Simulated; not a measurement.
# CoGa, r2SCAN: a self-consistent calculation at fixed positions

Program: an electronic-structure code (development build), plane waves with its own PAW datasets. The cell is a known structure type with other elements put in, at an estimated volume. It was generated, and needn't be a real material.

## Input

Lengths are in Å, energies in eV and positions fractional. Keys for the starting density, mixing and convergence are left out.

```yaml
crystal:
  lattice:
    - [2.93504161, 0.0, 0.0]
    - [0.0, 2.93504161, 0.0]
    - [0.0, 0.0, 2.93504161]
  atoms:
    - { symbol: Co, position: [0.5, 0.5, 0.5] }
    - { symbol: Ga, position: [0.0, 0.0, 0.0] }
kpoints:
  mp_grid: { grid: [6, 6, 6], shift: [0.0, 0.0, 0.0] }
magnetization:
  spin_polarized: false
scf:
  occupations: { method: methfessel_paxton, width: 0.0983 }
  lower_state_search: "off"
hamiltonian:
  pseudopotentials: { kind: paw }
  xc: r2scan
basis:
  ecutwfc: 500
```

## Result

- Free energy: -8922.0333 eV per cell, -4461.0167 eV per atom (its zero depends on the PAW datasets)
- Energy extrapolated to zero smearing: -8922.0337 eV per cell
- Valence electrons: 30
- k-points at the start of the run: 20
- Spin: not polarised

Electrons near each atom are the smooth valence density's integral over a sphere (radii in Å: Co 1.39, Ga 1.40). The spheres may overlap, only waves up to 11 Å⁻¹ are summed, and the values aren't ionic charges.

| Atom | Electrons |
|---|---|
| Co 1 | 17.01 |
| Ga 2 | 12.51 |

Long-wave Fourier components of the smooth valence density, as its integral over the cell times exp(-iG·r), in electrons:

| h k l | d, Å | Re | Im |
|---|---|---|---|
| 0 0 1 | 2.935 | -3.53 | 0.00 |
| 0 1 0 | 2.935 | -3.53 | 0.00 |
| 1 0 0 | 2.935 | -3.53 | 0.00 |
| 0 1 1 | 2.075 | 17.0 | 0.00 |
| 0 1 -1 | 2.075 | 17.0 | 0.00 |
| 1 0 1 | 2.075 | 17.0 | 0.00 |
| 1 0 -1 | 2.075 | 17.0 | 0.00 |
| 1 1 0 | 2.075 | 17.0 | 0.00 |
| 1 -1 0 | 2.075 | 17.0 | 0.00 |
| 1 1 1 | 1.694 | -2.15 | 0.00 |
| 1 1 -1 | 1.694 | -2.15 | 0.00 |
| 1 -1 1 | 1.694 | -2.15 | 0.00 |
| 1 -1 -1 | 1.694 | -2.15 | 0.00 |
| 0 0 2 | 1.468 | 12.2 | 0.00 |

This state isn't known to be the ground state.
